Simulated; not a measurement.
# EuBi2O4Cl, a composed functional: a self-consistent calculation at fixed positions

Program: an electronic-structure code (development build), plane waves with its own PAW datasets. The cell is a known structure type with other elements put in, at an estimated volume. It was generated, and needn't be a real material.

## Input

Lengths are in Å, energies in eV and positions fractional. Keys for the starting density, mixing and convergence are left out.

```yaml
crystal:
  lattice:
    - [3.89464219, 0.0, 0.0]
    - [0.0, 3.89464219, 0.0]
    - [0.0, 0.0, 8.95750869]
  atoms:
    - { symbol: Eu, position: [0.0, 0.0, 0.0], spin: 7.0 }
    - { symbol: Bi, position: [0.5, 0.5, 0.7155] }
    - { symbol: Bi, position: [0.5, 0.5, 0.2845] }
    - { symbol: O, position: [0.5, 0.0, 0.836] }
    - { symbol: O, position: [0.0, 0.5, 0.836] }
    - { symbol: O, position: [0.5, 0.0, 0.164] }
    - { symbol: O, position: [0.0, 0.5, 0.164] }
    - { symbol: Cl, position: [0.0, 0.0, 0.5] }
kpoints:
  mp_grid: { grid: [5, 5, 2], shift: [0.0, 0.0, 0.5] }
magnetization:
  spin_polarized: true
scf:
  occupations: { method: fermi_dirac }
  lower_state_search: "off"
hamiltonian:
  pseudopotentials: { kind: paw }
  xc:
    exchange: { pbe: { weight: 1.0, kappa: 0.67, mu: 0.1516 } }
    correlation: { pbe: 1.0 }
basis:
  ecutwfc: 420
```

## Result

- Free energy: -36546.8406 eV per cell, -4568.3551 eV per atom (its zero depends on the PAW datasets)
- Energy extrapolated to zero smearing: -36546.7624 eV per cell
- Valence electrons: 78
- k-points at the start of the run: 6
- Spin: collinear
- Total spin moment of the cell: about 6.0 μB

Electrons near each atom are the smooth valence density's integral over a sphere (radii in Å: Eu 1.40, Bi 1.40, O 0.95, Cl 1.28). The spheres may overlap, only waves up to 11 Å⁻¹ are summed, and the values aren't ionic charges. The spin moments are the program's own, from other spheres that don't overlap.

| Atom | Electrons | Spin moment, μB |
|---|---|---|
| Eu 1 | 14.74 | 6.03 |
| Bi 2 | 12.74 | 0.00 |
| Bi 3 | 12.74 | 0.00 |
| O 4 | 5.66 | -0.05 |
| O 5 | 5.66 | -0.05 |
| O 6 | 5.66 | -0.05 |
| O 7 | 5.66 | -0.05 |
| Cl 8 | 6.16 | 0.00 |

Long-wave Fourier components of the smooth valence density, as its integral over the cell times exp(-iG·r), in electrons:

| h k l | d, Å | Re | Im |
|---|---|---|---|
| 0 0 1 | 8.957 | 15.3 | 0.00 |
| 0 0 2 | 4.479 | -11.7 | 0.00 |
| 0 1 0 | 3.895 | -3.09 | 0.00 |
| 1 0 0 | 3.895 | -3.09 | 0.00 |
| 0 1 1 | 3.572 | 10.8 | 0.00 |
| 0 1 -1 | 3.572 | 10.8 | 0.00 |
| 1 0 1 | 3.572 | 10.8 | 0.00 |
| 1 0 -1 | 3.572 | 10.8 | 0.00 |
| 0 0 3 | 2.986 | -2.40 | 0.00 |
| 0 1 2 | 2.939 | 26.7 | 0.00 |
| 0 1 -2 | 2.939 | 26.7 | 0.00 |
| 1 0 2 | 2.939 | 26.7 | 0.00 |
| 1 0 -2 | 2.939 | 26.7 | 0.00 |
| 1 1 0 | 2.754 | 9.19 | 0.00 |

This state isn't known to be the ground state.
